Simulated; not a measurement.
# Pb2Se2Ni3, PBE with spin-orbit coupling: a self-consistent calculation at fixed positions

Program: an electronic-structure code (development build), plane waves with its own PAW datasets. The cell is a crystal's, with a point defect. It was generated, and needn't be a real material.

## Input

Lengths are in Å, energies in eV and positions fractional. Keys for the starting density, mixing and convergence are left out.

```yaml
crystal:
  lattice:
    - [2.858415, -1.794938, -4.736515]
    - [-0.016238, 3.396805, -4.678194]
    - [2.70515, 1.6877, 4.680574]
  atoms:
    - { symbol: Pb, position: [0.98228, 0.998164, 0.010458] }
    - { symbol: Se, position: [0.515667, 0.528667, 0.524083] }
    - { symbol: Ni, position: [0.490459, 0.002052, 0.490697], spin: 2, spin_axis: [0.47766, 0.298, 0.82646] }
    - { symbol: Ni, position: [0.957402, 0.553842, 0.509875], spin: 2, spin_axis: [0.47766, 0.298, 0.82646] }
    - { symbol: Ni, position: [0.014537, 0.006828, 0.536615], spin: 2, spin_axis: [0.47766, 0.298, 0.82646] }
    - { symbol: Pb, position: [0.316151, 0.275342, 0.823738] }
    - { symbol: Se, position: [0.684466, 0.76074, 0.082657] }
kpoints:
  mp_grid: { grid: [4, 4, 4], shift: [0.5, 0.5, 0.0] }
magnetization:
  noncollinear: true
  spin_orbit: true
scf:
  occupations: { method: fermi_dirac }
hamiltonian:
  pseudopotentials: { kind: paw_fr }
  xc: pbe
basis:
  ecutwfc: 420
```

## Result

- Free energy: -52345.6350 eV per cell, -7477.9479 eV per atom (its zero depends on the PAW datasets)
- Energy extrapolated to zero smearing: -52345.5582 eV per cell
- Valence electrons: 114
- k-points at the start of the run: 64
- Spin: spinor wavefunctions, with every site's spin moment under 0.01 μB

Electrons near each atom are the smooth valence density's integral over a sphere (radii in Å: Pb 1.40, Se 1.40, Ni 1.38). The spheres may overlap, only waves up to 11 Å⁻¹ are summed, and the values aren't ionic charges.

| Atom | Electrons |
|---|---|
| Pb 1 | 12.06 |
| Se 2 | 14.83 |
| Ni 3 | 17.82 |
| Ni 4 | 17.53 |
| Ni 5 | 17.65 |
| Pb 6 | 12.51 |
| Se 7 | 15.05 |

Long-wave Fourier components of the smooth valence density, as its integral over the cell times exp(-iG·r), in electrons:

| h k l | d, Å | Re | Im |
|---|---|---|---|
| 0 1 0 | 4.807 | 13.4 | 9.90 |
| 1 0 0 | 4.719 | 2.79 | 6.92 |
| 1 1 -1 | 4.697 | 5.44 | 2.09 |
| 0 0 1 | 4.540 | -33.5 | 7.65 |
| 1 0 -1 | 4.173 | -12.1 | 2.50 |
| 0 1 -1 | 4.017 | -8.05 | 2.97 |
| 1 1 0 | 3.997 | -13.6 | -3.04 |
| 1 -1 0 | 2.965 | 23.6 | -4.71 |
| 2 1 -1 | 2.905 | 19.8 | -4.23 |
| 1 2 -1 | 2.890 | 19.1 | -7.55 |
| 0 1 1 | 2.868 | 14.8 | -1.29 |
| 1 1 -2 | 2.828 | 7.91 | -1.57 |
| 1 0 1 | 2.780 | 10.0 | 5.84 |
| 1 -1 -1 | 2.531 | 13.0 | 6.61 |

This state isn't known to be the ground state.
